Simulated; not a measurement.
# Dy2Ag2O4, PBE: a self-consistent calculation at fixed positions

Program: an electronic-structure code (development build), plane waves with its own PAW datasets. The cell is a known structure type with other elements put in, then strained and with its atoms displaced. It was generated, and needn't be a real material.

## Input

Lengths are in Å, energies in eV and positions fractional. Keys for the starting density, mixing and convergence are left out.

```yaml
crystal:
  lattice:
    - [3.549118, 0.001883, -0.003583]
    - [-1.772929, 3.069602, 0.004843]
    - [-0.012674, 0.012462, 12.537857]
  atoms:
    - { symbol: Dy, position: [0.006342, 0.00097, 0.001101] }
    - { symbol: Dy, position: [0.005687, 0.006175, 0.504462] }
    - { symbol: Ag, position: [0.33493, 0.672596, 0.248966] }
    - { symbol: Ag, position: [0.649768, 0.330151, 0.754307] }
    - { symbol: O, position: [0.336968, 0.671977, 0.084163] }
    - { symbol: O, position: [0.653356, 0.332075, 0.583033] }
    - { symbol: O, position: [0.332823, 0.655857, 0.421443] }
    - { symbol: O, position: [0.669947, 0.331186, 0.917378] }
kpoints:
  mp_grid: { grid: [6, 6, 2], shift: [0.0, 0.0, 0.0] }
magnetization:
  spin_polarized: false
scf:
  occupations: { method: fermi_dirac }
  lower_state_search: "off"
hamiltonian:
  pseudopotentials: { kind: paw }
  xc: pbe
basis:
  ecutwfc: 420
```

## Result

- Free energy: -38660.7089 eV per cell, -4832.5886 eV per atom (its zero depends on the PAW datasets)
- Energy extrapolated to zero smearing: -38660.0207 eV per cell
- Valence electrons: 102
- k-points at the start of the run: 40
- Spin: not polarised

Electrons near each atom are the smooth valence density's integral over a sphere (radii in Å: Dy 1.40, Ag 1.40, O 0.95). The spheres may overlap, only waves up to 11 Å⁻¹ are summed, and the values aren't ionic charges.

| Atom | Electrons |
|---|---|
| Dy 1 | 18.01 |
| Dy 2 | 18.03 |
| Ag 3 | 18.00 |
| Ag 4 | 18.04 |
| O 5 | 5.67 |
| O 6 | 5.66 |
| O 7 | 5.64 |
| O 8 | 5.67 |

Long-wave Fourier components of the smooth valence density, as its integral over the cell times exp(-iG·r), in electrons:

| h k l | d, Å | Re | Im |
|---|---|---|---|
| 0 0 1 | 12.538 | 0.53 | 0.49 |
| 0 0 2 | 6.269 | 12.6 | -0.74 |
| 0 0 3 | 4.179 | -1.99 | 1.03 |
| 0 0 4 | 3.135 | 43.4 | -2.58 |
| 1 0 0 | 3.074 | 2.09 | -1.76 |
| 1 -1 0 | 3.071 | 4.74 | -1.05 |
| 0 1 0 | 3.071 | 4.26 | -0.61 |
| 1 0 -1 | 2.986 | 28.6 | 1.34 |
| 1 0 1 | 2.985 | -28.4 | -0.37 |
| 1 -1 -1 | 2.985 | -30.6 | -2.17 |
| 0 1 1 | 2.984 | 30.0 | 0.45 |
| 1 -1 1 | 2.981 | 29.0 | 0.76 |
| 0 1 -1 | 2.981 | -29.5 | 0.17 |
| 1 -1 -2 | 2.761 | 30.3 | 1.44 |

This state isn't known to be the ground state.
